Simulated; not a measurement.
# Lu2Cu2O8, r2SCAN: a self-consistent calculation at fixed positions

Program: an electronic-structure code (development build), plane waves with its own PAW datasets. The cell is a known structure type with other elements put in, at an estimated volume. It was generated, and needn't be a real material.

## Input

Lengths are in Å, energies in eV and positions fractional. Keys for the starting density, mixing and convergence are left out.

```yaml
crystal:
  lattice:
    - [-3.55937052, 3.55937052, 3.16212281]
    - [3.55937052, -3.55937052, 3.16212281]
    - [3.55937052, 3.55937052, -3.16212281]
  atoms:
    - { symbol: Lu, position: [0.875, 0.125, 0.75] }
    - { symbol: Lu, position: [0.125, 0.875, 0.25] }
    - { symbol: Cu, position: [0.625, 0.375, 0.25] }
    - { symbol: Cu, position: [0.375, 0.625, 0.75] }
    - { symbol: O, position: [0.6418, 0.205, 0.4368] }
    - { symbol: O, position: [0.205, 0.2682, 0.5632] }
    - { symbol: O, position: [0.2682, 0.205, 0.0632] }
    - { symbol: O, position: [0.205, 0.6418, 0.9368] }
    - { symbol: O, position: [0.3582, 0.795, 0.5632] }
    - { symbol: O, position: [0.795, 0.3582, 0.0632] }
    - { symbol: O, position: [0.7318, 0.795, 0.9368] }
    - { symbol: O, position: [0.795, 0.7318, 0.4368] }
kpoints:
  mp_grid: { grid: [4, 4, 4], shift: [0.0, 0.0, 0.0] }
magnetization:
  spin_polarized: false
scf:
  occupations: { method: fermi_dirac, width: 0.0358 }
  lower_state_search: "off"
hamiltonian:
  pseudopotentials: { kind: paw }
  xc: r2scan
basis:
  ecutwfc: 500
```

## Result

- Free energy: -47292.5814 eV per cell, -3941.0485 eV per atom (its zero depends on the PAW datasets)
- Energy extrapolated to zero smearing: -47292.5591 eV per cell
- Valence electrons: 136
- k-points at the start of the run: 13
- Spin: not polarised

Electrons near each atom are the smooth valence density's integral over a sphere (radii in Å: Lu 1.40, Cu 1.40, O 0.95). The spheres may overlap, only waves up to 11 Å⁻¹ are summed, and the values aren't ionic charges.

| Atom | Electrons |
|---|---|
| Lu 1 | 22.81 |
| Lu 2 | 22.81 |
| Cu 3 | 20.95 |
| Cu 4 | 20.95 |
| O 5 | 5.64 |
| O 6 | 5.64 |
| O 7 | 5.64 |
| O 8 | 5.64 |
| O 9 | 5.64 |
| O 10 | 5.64 |
| O 11 | 5.64 |
| O 12 | 5.64 |

Long-wave Fourier components of the smooth valence density, as its integral over the cell times exp(-iG·r), in electrons:

| h k l | d, Å | Re | Im |
|---|---|---|---|
| 0 1 0 | 4.728 | 3.97 | 0.00 |
| 0 1 -1 | 4.728 | -3.97 | 0.00 |
| 1 0 0 | 4.728 | 3.97 | 0.00 |
| 1 0 -1 | 4.728 | 3.97 | 0.00 |
| 1 -1 1 | 3.559 | -73.5 | 0.00 |
| 1 -1 -1 | 3.559 | 73.5 | 0.00 |
| 0 1 1 | 2.844 | -5.83 | 0.00 |
| 0 1 -2 | 2.844 | 5.83 | 0.00 |
| 1 0 1 | 2.844 | 5.83 | 0.00 |
| 1 0 -2 | 2.844 | 5.83 | 0.00 |
| 1 -2 0 | 2.844 | 5.83 | 0.00 |
| 1 -2 1 | 2.844 | 5.83 | 0.00 |
| 2 -1 0 | 2.844 | 5.83 | 0.00 |
| 2 -1 -1 | 2.844 | -5.83 | 0.00 |

This state isn't known to be the ground state.
